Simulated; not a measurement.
# In2HgSi4, RPBE: a self-consistent calculation at fixed positions

Program: an electronic-structure code (development build), plane waves with its own PAW datasets. The cell is a known structure type with other elements put in, at an estimated volume. It was generated, and needn't be a real material.

## Input

Lengths are in Å, energies in eV and positions fractional. Keys for the starting density, mixing and convergence are left out.

```yaml
crystal:
  lattice:
    - [0.0, 5.449481, 0.0]
    - [5.449481, 0.0, 0.0]
    - [2.724741, 2.724741, -5.12679]
  atoms:
    - { symbol: In, position: [0.75, 0.25, 0.5] }
    - { symbol: Hg, position: [0.0, 0.0, 0.0] }
    - { symbol: Si, position: [0.403, 0.413, 0.724] }
    - { symbol: Si, position: [0.587, 0.127, 0.276] }
    - { symbol: Si, position: [0.873, 0.863, 0.724] }
    - { symbol: Si, position: [0.137, 0.597, 0.276] }
    - { symbol: In, position: [0.5, 0.5, 0.0] }
kpoints:
  mp_grid: { grid: [4, 4, 4], shift: [0.0, 0.0, 0.0] }
magnetization:
  spin_polarized: false
scf:
  occupations: { method: fermi_dirac }
  lower_state_search: "off"
hamiltonian:
  pseudopotentials: { kind: paw }
  xc: rpbe
basis:
  ecutwfc: 420
```

## Result

- Free energy: -27585.2211 eV per cell, -3940.7459 eV per atom (its zero depends on the PAW datasets)
- Energy extrapolated to zero smearing: -27585.1657 eV per cell
- Valence electrons: 62
- k-points at the start of the run: 14
- Spin: not polarised

Electrons near each atom are the smooth valence density's integral over a sphere (radii in Å: In 1.40, Hg 1.40, Si 1.40). The spheres may overlap, only waves up to 11 Å⁻¹ are summed, and the values aren't ionic charges.

| Atom | Electrons |
|---|---|
| In 1 | 12.25 |
| Hg 2 | 18.81 |
| Si 3 | 3.49 |
| Si 4 | 3.49 |
| Si 5 | 3.49 |
| Si 6 | 3.49 |
| In 7 | 12.28 |

Long-wave Fourier components of the smooth valence density, as its integral over the cell times exp(-iG·r), in electrons:

| h k l | d, Å | Re | Im |
|---|---|---|---|
| 0 0 1 | 5.127 | 15.1 | 0.00 |
| 0 1 1 | 4.812 | 5.35 | 10.0 |
| 1 0 1 | 4.812 | 5.35 | -10.0 |
| 0 1 0 | 4.812 | 5.35 | -10.0 |
| 1 0 0 | 4.812 | 5.35 | 10.0 |
| 1 1 1 | 3.853 | 14.9 | 0.00 |
| 1 -1 0 | 3.853 | 14.9 | 0.00 |
| 1 1 0 | 3.080 | 28.2 | 4.34 |
| 1 1 2 | 3.080 | 28.2 | -4.34 |
| 1 -1 1 | 3.080 | 28.2 | 4.34 |
| 1 -1 -1 | 3.080 | 28.2 | -4.34 |
| 0 1 2 | 2.896 | 5.14 | -7.40 |
| 0 1 -1 | 2.896 | 5.14 | 7.40 |
| 1 0 2 | 2.896 | 5.14 | 7.40 |

This state isn't known to be the ground state.
